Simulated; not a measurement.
# La2O8Nb2, r2SCAN: a self-consistent calculation at fixed positions

Program: an electronic-structure code (development build), plane waves with its own PAW datasets. The cell is strained, with displaced atoms. It was generated, and needn't be a real material.

## Input

Lengths are in Å, energies in eV and positions fractional. Keys for the starting density, mixing and convergence are left out.

```yaml
crystal:
  lattice:
    - [-0.481347, 0.093479, 5.17301]
    - [5.609901, -0.045583, -0.116477]
    - [2.51708, 5.7391, 2.628595]
  atoms:
    - { symbol: La, position: [0.618131, 0.364109, 0.261636] }
    - { symbol: La, position: [0.359428, 0.628592, 0.758969] }
    - { symbol: O, position: [0.020056, 0.185537, 0.06326] }
    - { symbol: O, position: [0.394659, 0.725527, 0.074368] }
    - { symbol: O, position: [0.988828, 0.807044, 0.918386] }
    - { symbol: O, position: [0.587951, 0.290384, 0.932239] }
    - { symbol: O, position: [0.278388, 0.948394, 0.413161] }
    - { symbol: O, position: [0.803069, 0.653997, 0.41617] }
    - { symbol: O, position: [0.708182, 0.056601, 0.599956] }
    - { symbol: O, position: [0.191492, 0.33028, 0.590051] }
    - { symbol: Nb, position: [0.146286, 0.919182, 0.205826] }
    - { symbol: Nb, position: [0.854646, 0.091141, 0.792909] }
kpoints:
  mp_grid: { grid: [4, 4, 3], shift: [0.5, 0.0, 0.0] }
magnetization:
  spin_polarized: false
scf:
  occupations: { method: fermi_dirac }
  lower_state_search: "off"
hamiltonian:
  pseudopotentials: { kind: paw }
  xc: r2scan
basis:
  ecutwfc: 500
```

## Result

- Free energy: -26224.7430 eV per cell, -2185.3952 eV per atom (its zero depends on the PAW datasets)
- Energy extrapolated to zero smearing: -26224.7430 eV per cell
- Valence electrons: 96
- k-points at the start of the run: 24
- Spin: not polarised

Electrons near each atom are the smooth valence density's integral over a sphere (radii in Å: La 1.40, O 0.95, Nb 1.40). The spheres may overlap, only waves up to 11 Å⁻¹ are summed, and the values aren't ionic charges.

| Atom | Electrons |
|---|---|
| La 1 | 8.16 |
| La 2 | 8.18 |
| O 3 | 5.87 |
| O 4 | 5.76 |
| O 5 | 5.83 |
| O 6 | 5.73 |
| O 7 | 5.82 |
| O 8 | 5.77 |
| O 9 | 5.83 |
| O 10 | 5.85 |
| Nb 11 | 12.47 |
| Nb 12 | 12.51 |

Long-wave Fourier components of the smooth valence density, as the integral over the cell of the density times exp(-iG·r), in electrons:

| h k l | d, Å | Re | Im |
|---|---|---|---|
| 0 0 1 | 5.712 | 6.67 | 0.99 |
| 0 1 0 | 5.035 | 13.4 | -0.96 |
| 0 1 1 | 4.985 | 8.67 | 0.44 |
| 1 0 1 | 4.764 | -4.52 | -0.06 |
| 1 0 0 | 4.642 | 5.24 | -1.50 |
| 1 -1 0 | 4.020 | 2.71 | -1.27 |
| 1 1 1 | 3.590 | 1.25 | 0.38 |
| 1 -1 1 | 3.345 | -24.2 | 0.26 |
| 1 -1 -1 | 3.233 | 23.7 | 1.30 |
| 0 1 -1 | 3.163 | -5.04 | 0.39 |
| 0 1 2 | 3.126 | -8.21 | -1.84 |
| 1 0 2 | 3.116 | -9.68 | -0.25 |
| 1 1 2 | 3.061 | -21.5 | -0.50 |
| 1 1 0 | 3.018 | 21.9 | -0.23 |

This state isn't known to be the ground state.
